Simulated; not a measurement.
# Er2Cs2Se6Zn2, PBE: a self-consistent calculation at fixed positions

Program: an electronic-structure code (development build), plane waves with its own PAW datasets. The cell is strained, with displaced atoms. It was generated, and needn't be a real material.

## Input

Lengths are in Å, energies in eV and positions fractional. Keys for the starting density, mixing and convergence are left out.

```yaml
crystal:
  lattice:
    - [4.247638, -0.039681, -0.026008]
    - [2.200045, -8.26993, -0.031125]
    - [0.068595, -0.024879, -11.13978]
  atoms:
    - { symbol: Er, position: [0.98683, 0.968401, 0.996922] }
    - { symbol: Er, position: [0.995038, 0.01086, 0.522305] }
    - { symbol: Cs, position: [0.725125, 0.556826, 0.733557] }
    - { symbol: Cs, position: [0.234164, 0.487974, 0.242202] }
    - { symbol: Se, position: [0.346695, 0.232041, 0.953793] }
    - { symbol: Se, position: [0.591205, 0.786926, 0.439963] }
    - { symbol: Se, position: [0.590836, 0.749792, 0.046724] }
    - { symbol: Se, position: [0.382428, 0.238589, 0.550784] }
    - { symbol: Se, position: [0.120793, 0.886086, 0.744114] }
    - { symbol: Se, position: [0.992579, 0.097467, 0.256254] }
    - { symbol: Zn, position: [0.475848, 0.077476, 0.77221] }
    - { symbol: Zn, position: [0.526493, 0.93372, 0.258331] }
kpoints:
  mp_grid: { grid: [5, 3, 2], shift: [0.0, 0.0, 0.0] }
magnetization:
  spin_polarized: false
scf:
  occupations: { method: fermi_dirac }
  lower_state_search: "off"
hamiltonian:
  pseudopotentials: { kind: paw }
  xc: pbe
basis:
  ecutwfc: 420
```

## Result

- Free energy: -74980.8269 eV per cell, -6248.4022 eV per atom (its zero depends on the PAW datasets)
- Energy extrapolated to zero smearing: -74980.2134 eV per cell
- Valence electrons: 182
- k-points at the start of the run: 16
- Spin: not polarised

Electrons near each atom are the smooth valence density's integral over a sphere (radii in Å: Er 1.40, Cs 1.40, Se 1.40, Zn 1.40). The spheres may overlap, only waves up to 11 Å⁻¹ are summed, and the values aren't ionic charges.

| Atom | Electrons |
|---|---|
| Er 1 | 19.89 |
| Er 2 | 19.95 |
| Cs 3 | 6.69 |
| Cs 4 | 6.67 |
| Se 5 | 14.97 |
| Se 6 | 15.05 |
| Se 7 | 15.01 |
| Se 8 | 14.96 |
| Se 9 | 15.12 |
| Se 10 | 15.05 |
| Zn 11 | 11.15 |
| Zn 12 | 11.29 |

Long-wave Fourier components of the smooth valence density, as its integral over the cell times exp(-iG·r), in electrons:

| h k l | d, Å | Re | Im |
|---|---|---|---|
| 0 0 1 | 11.139 | 0.15 | 2.31 |
| 0 1 0 | 8.249 | 76.2 | 4.93 |
| 0 1 1 | 6.643 | 4.50 | 6.44 |
| 0 1 -1 | 6.616 | -9.46 | 2.93 |
| 0 0 2 | 5.569 | 21.5 | -1.13 |
| 0 1 2 | 4.625 | 10.3 | 2.32 |
| 0 1 -2 | 4.607 | 10.6 | -4.12 |
| 1 1 0 | 4.131 | -0.02 | -7.44 |
| 0 2 0 | 4.125 | 9.22 | 2.67 |
| 1 0 0 | 4.095 | -1.67 | -11.5 |
| 1 1 1 | 3.890 | -15.6 | 6.22 |
| 0 2 1 | 3.873 | -4.85 | -0.37 |
| 0 2 -1 | 3.862 | -0.07 | 2.97 |
| 1 1 -1 | 3.857 | 11.4 | -1.89 |

This state isn't known to be the ground state.
